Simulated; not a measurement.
# In5HoIr, PBE: a self-consistent calculation at fixed positions

Program: an electronic-structure code (development build), plane waves with its own PAW datasets. The cell is a known structure type with other elements put in, then strained and with its atoms displaced. It was generated, and needn't be a real material.

## Input

Lengths are in Å, energies in eV and positions fractional. Keys for the starting density, mixing and convergence are left out.

```yaml
crystal:
  lattice:
    - [4.677464, 0.001641, -0.176263]
    - [0.001641, 4.576957, -0.010807]
    - [-0.28546, -0.017503, 7.665582]
  atoms:
    - { symbol: In, position: [0.508477, 0.523576, 0.012243] }
    - { symbol: Ho, position: [0.013883, 0.006133, 0.014944] }
    - { symbol: Ir, position: [0.041549, 0.999779, 0.496226] }
    - { symbol: In, position: [0.493043, 0.002957, 0.262254] }
    - { symbol: In, position: [0.968384, 0.531635, 0.310812] }
    - { symbol: In, position: [0.487543, 0.037241, 0.6859] }
    - { symbol: In, position: [0.018448, 0.48436, 0.682385] }
kpoints:
  mp_grid: { grid: [4, 4, 3], shift: [0.0, 0.0, 0.0] }
magnetization:
  spin_polarized: false
scf:
  occupations: { method: fermi_dirac }
  lower_state_search: "off"
hamiltonian:
  pseudopotentials: { kind: paw }
  xc: pbe
basis:
  ecutwfc: 420
```

## Result

- Free energy: -51242.8388 eV per cell, -7320.4055 eV per atom (its zero depends on the PAW datasets)
- Energy extrapolated to zero smearing: -51242.4908 eV per cell
- Valence electrons: 103
- k-points at the start of the run: 26
- Spin: not polarised

Electrons near each atom are the smooth valence density's integral over a sphere (radii in Å: In 1.40, Ho 1.40, Ir 1.40). The spheres may overlap, only waves up to 11 Å⁻¹ are summed, and the values aren't ionic charges.

| Atom | Electrons |
|---|---|
| In 1 | 11.52 |
| Ho 2 | 19.01 |
| Ir 3 | 16.09 |
| In 4 | 11.56 |
| In 5 | 11.62 |
| In 6 | 11.57 |
| In 7 | 11.56 |

Long-wave Fourier components of the smooth valence density, as its integral over the cell times exp(-iG·r), in electrons:

| h k l | d, Å | Re | Im |
|---|---|---|---|
| 0 0 1 | 7.649 | 0.63 | -4.20 |
| 1 0 0 | 4.668 | 19.8 | -4.90 |
| 0 1 0 | 4.577 | 20.5 | -0.65 |
| 1 0 -1 | 4.124 | -11.4 | 2.87 |
| 0 1 -1 | 3.936 | -7.20 | 3.29 |
| 0 1 1 | 3.920 | 1.49 | -0.74 |
| 1 0 1 | 3.858 | -5.50 | 2.00 |
| 0 0 2 | 3.825 | 8.83 | -9.45 |
| 1 1 0 | 3.269 | 0.22 | -5.01 |
| 1 -1 0 | 3.267 | 1.54 | -7.17 |
| 1 0 -2 | 3.073 | 20.3 | -6.11 |
| 1 1 -1 | 3.068 | 22.6 | 0.16 |
| 1 -1 -1 | 3.059 | 23.3 | 5.56 |
| 1 -1 1 | 2.953 | 17.5 | 2.53 |

This state isn't known to be the ground state.
